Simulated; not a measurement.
# Nd2NH3Al, r2SCAN: a self-consistent calculation at fixed positions

Program: an electronic-structure code (development build), plane waves with its own PAW datasets. The cell is a slab in vacuum. It was generated, and needn't be a real material.

## Input

Lengths are in Å, energies in eV and positions fractional. Keys for the starting density, mixing and convergence are left out.

```yaml
crystal:
  lattice:
    - [3.755222, 0.0, 0.0]
    - [-0.003785, 3.753107, 0.0]
    - [0.0, 0.0, 17.031205]
  atoms:
    - { symbol: Nd, position: [0.045418, 0.101228, 0.317071] }
    - { symbol: "N", position: [0.59529, 0.593302, 0.302496] }
    - { symbol: H, position: [0.559488, 0.076445, 0.050577] }
    - { symbol: H, position: [0.079239, 0.567432, 0.052268] }
    - { symbol: Al, position: [0.087702, 0.070864, 0.057612] }
    - { symbol: H, position: [0.095479, 0.070906, 0.190737] }
    - { symbol: Nd, position: [0.568132, 0.583032, 0.164901] }
kpoints:
  mp_grid: { grid: [5, 5, 1], shift: [0.0, 0.0, 0.0] }
magnetization:
  spin_polarized: false
scf:
  occupations: { method: fermi_dirac }
  lower_state_search: standard
hamiltonian:
  pseudopotentials: { kind: paw }
  xc: r2scan
basis:
  ecutwfc: 500
```

## Result

- Free energy: -15659.8023 eV per cell, -2237.1146 eV per atom (its zero depends on the PAW datasets)
- Energy extrapolated to zero smearing: -15659.4567 eV per cell
- Valence electrons: 39
- k-points at the start of the run: 13
- Spin: not polarised

Electrons near each atom are the smooth valence density's integral over a sphere (radii in Å: Nd 1.40, N 1.02, H 0.66, Al 1.40). The spheres may overlap, only waves up to 11 Å⁻¹ are summed, and the values aren't ionic charges.

| Atom | Electrons |
|---|---|
| Nd 1 | 11.51 |
| N 2 | 4.70 |
| H 3 | 0.66 |
| H 4 | 0.66 |
| Al 5 | 2.10 |
| H 6 | 0.65 |
| Nd 7 | 11.62 |

Long-wave Fourier components of the smooth valence density, as its integral over the cell times exp(-iG·r), in electrons:

| h k l | d, Å | Re | Im |
|---|---|---|---|
| 0 0 1 | 17.031 | 4.71 | -31.4 |
| 0 0 2 | 8.516 | -15.6 | -2.10 |
| 0 0 3 | 5.677 | 4.48 | 2.88 |
| 0 0 4 | 4.258 | -4.24 | -7.74 |
| 1 0 0 | 3.755 | -1.62 | 2.43 |
| 0 1 0 | 3.753 | -2.45 | 0.74 |
| 1 0 1 | 3.667 | -2.53 | 2.71 |
| 1 0 -1 | 3.667 | -7.27 | -0.35 |
| 0 1 1 | 3.665 | -3.35 | 5.09 |
| 0 1 -1 | 3.665 | -4.85 | 0.41 |
| 1 0 2 | 3.436 | 3.22 | 6.80 |
| 1 0 -2 | 3.436 | -1.48 | -10.4 |
| 0 1 2 | 3.434 | 6.44 | 6.89 |
| 0 1 -2 | 3.434 | -3.34 | -7.87 |

This state isn't known to be the ground state.
